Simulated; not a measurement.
# Ni2SnSc, r2SCAN: a self-consistent calculation at fixed positions

Program: an electronic-structure code (development build), plane waves with its own PAW datasets. The cell is a known structure type with other elements put in, then strained and with its atoms displaced. It was generated, and needn't be a real material.

## Input

Lengths are in Å, energies in eV and positions fractional. Keys for the starting density, mixing and convergence are left out.

```yaml
crystal:
  lattice:
    - [-0.132151, 3.035598, 3.114989]
    - [2.907321, -0.041633, 3.024472]
    - [3.007153, 3.044912, -0.141464]
  atoms:
    - { symbol: Ni, position: [0.26058, 0.272503, 0.271284] }
    - { symbol: Ni, position: [0.72795, 0.717886, 0.822283] }
    - { symbol: Sn, position: [0.992856, 0.006792, 0.99748] }
    - { symbol: Sc, position: [0.550352, 0.455163, 0.500868] }
kpoints:
  mp_grid: { grid: [5, 5, 5], shift: [0.5, 0.0, 0.5] }
magnetization:
  spin_polarized: false
scf:
  occupations: { method: fermi_dirac, width: 0.0122 }
  lower_state_search: "off"
hamiltonian:
  pseudopotentials: { kind: paw }
  xc: r2scan
basis:
  ecutwfc: 500
```

## Result

- Free energy: -19871.4242 eV per cell, -4967.8560 eV per atom (its zero depends on the PAW datasets)
- Energy extrapolated to zero smearing: -19871.4236 eV per cell
- Valence electrons: 61
- k-points at the start of the run: 63
- Spin: not polarised

Electrons near each atom are the smooth valence density's integral over a sphere (radii in Å: Ni 1.38, Sn 1.40, Sc 1.40). The spheres may overlap, only waves up to 11 Å⁻¹ are summed, and the values aren't ionic charges.

| Atom | Electrons |
|---|---|
| Ni 1 | 17.86 |
| Ni 2 | 17.92 |
| Sn 3 | 12.64 |
| Sc 4 | 9.90 |

Long-wave Fourier components of the smooth valence density, as the integral over the cell of the density times exp(-iG·r), in electrons:

| h k l | d, Å | Re | Im |
|---|---|---|---|
| 0 0 1 | 3.642 | 6.67 | -1.20 |
| 1 0 0 | 3.630 | -0.55 | 2.63 |
| 0 1 0 | 3.490 | -2.67 | -2.55 |
| 1 1 1 | 3.428 | 5.28 | -0.31 |
| 1 1 0 | 3.133 | -11.8 | -2.00 |
| 1 0 1 | 3.061 | -12.3 | 5.52 |
| 0 1 1 | 3.017 | -12.2 | 8.73 |
| 1 0 -1 | 2.260 | 31.7 | 5.98 |
| 0 1 -1 | 2.208 | 30.6 | 7.79 |
| 2 1 1 | 2.171 | 31.4 | -5.38 |
| 1 -1 0 | 2.161 | 31.7 | -1.90 |
| 1 1 2 | 2.136 | 29.2 | -11.0 |
| 1 2 1 | 2.096 | 30.2 | -3.22 |
| 1 1 -1 | 1.927 | -6.93 | -3.00 |

This state isn't known to be the ground state. Spin polarisation was switched off, and a magnetic state may lie much lower.
